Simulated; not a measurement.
# La2Mn2Hg6, a composed functional: a self-consistent calculation at fixed positions

Program: an electronic-structure code (development build), plane waves with its own PAW datasets. The cell is a known structure type with other elements put in, at an estimated volume. It was generated, and needn't be a real material.

## Input

Lengths are in Å, energies in eV and positions fractional. Keys for the starting density, mixing and convergence are left out.

```yaml
crystal:
  lattice:
    - [6.841236, 0.0, 0.0]
    - [-3.420618, 5.924691, 0.0]
    - [-3.420618, 1.974897, 6.444732]
  atoms:
    - { symbol: La, position: [0.1449, 0.8551, 0.4347] }
    - { symbol: La, position: [0.8551, 0.1449, 0.5653] }
    - { symbol: Mn, position: [0.3407, 0.6593, 0.0221] }
    - { symbol: Mn, position: [0.6593, 0.3407, 0.9779] }
    - { symbol: Hg, position: [0.449, 0.9328, 0.2331] }
    - { symbol: Hg, position: [0.0672, 0.2831, 0.2331] }
    - { symbol: Hg, position: [0.7169, 0.551, 0.2331] }
    - { symbol: Hg, position: [0.551, 0.0672, 0.7669] }
    - { symbol: Hg, position: [0.9328, 0.7169, 0.7669] }
    - { symbol: Hg, position: [0.2831, 0.449, 0.7669] }
kpoints:
  mp_grid: { grid: [2, 2, 2], shift: [0, 0, 0] }
magnetization:
  spin_polarized: false
scf:
  occupations: { method: fermi_dirac, width: 0.0928 }
hamiltonian:
  pseudopotentials: { kind: paw }
  xc: { preset: r2scan0, exx: 0.164 }
basis:
  ecutwfc: 500
```

## Result

The hybrid ran on the mesh above. Its free energy and density were then corrected to a 3×3×3 mesh, by adding the change that an r2SCAN run showed between the two meshes.

- Free energy: -103281.5882 eV per cell, -10328.1588 eV per atom (its zero depends on the PAW datasets)
- Valence electrons: 172
- k-points at the start of the run: 4
- Spin: not polarised

Electrons near each atom are the smooth valence density's integral over a sphere (radii in Å: La 1.40, Mn 1.40, Hg 1.40). The spheres may overlap, only waves up to 11 Å⁻¹ are summed, and the values aren't ionic charges.

| Atom | Electrons |
|---|---|
| La 1 | 8.32 |
| La 2 | 8.32 |
| Mn 3 | 14.33 |
| Mn 4 | 14.33 |
| Hg 5 | 18.77 |
| Hg 6 | 18.77 |
| Hg 7 | 18.77 |
| Hg 8 | 18.77 |
| Hg 9 | 18.77 |
| Hg 10 | 18.77 |

Long-wave Fourier components of the smooth valence density, as its integral over the cell times exp(-iG·r), in electrons:

| h k l | d, Å | Re | Im |
|---|---|---|---|
| 0 0 1 | 6.445 | 22.8 | 0.00 |
| 0 1 0 | 5.665 | -13.2 | 0.00 |
| 1 0 0 | 5.665 | -13.2 | 0.00 |
| 1 -1 -1 | 5.665 | -13.2 | 0.00 |
| 0 1 1 | 5.051 | -23.8 | 0.00 |
| 1 0 -1 | 5.051 | -23.8 | 0.00 |
| 1 -1 0 | 5.051 | -23.8 | 0.00 |
| 0 1 -1 | 3.745 | -18.0 | 0.00 |
| 1 0 1 | 3.745 | -18.0 | 0.00 |
| 1 -1 -2 | 3.745 | -18.0 | 0.00 |
| 1 1 0 | 3.421 | -7.83 | 0.00 |
| 1 -2 -1 | 3.421 | -7.83 | 0.00 |
| 2 -1 -1 | 3.421 | -7.83 | 0.00 |
| 0 1 2 | 3.238 | -2.84 | 0.00 |

This state isn't known to be the ground state.
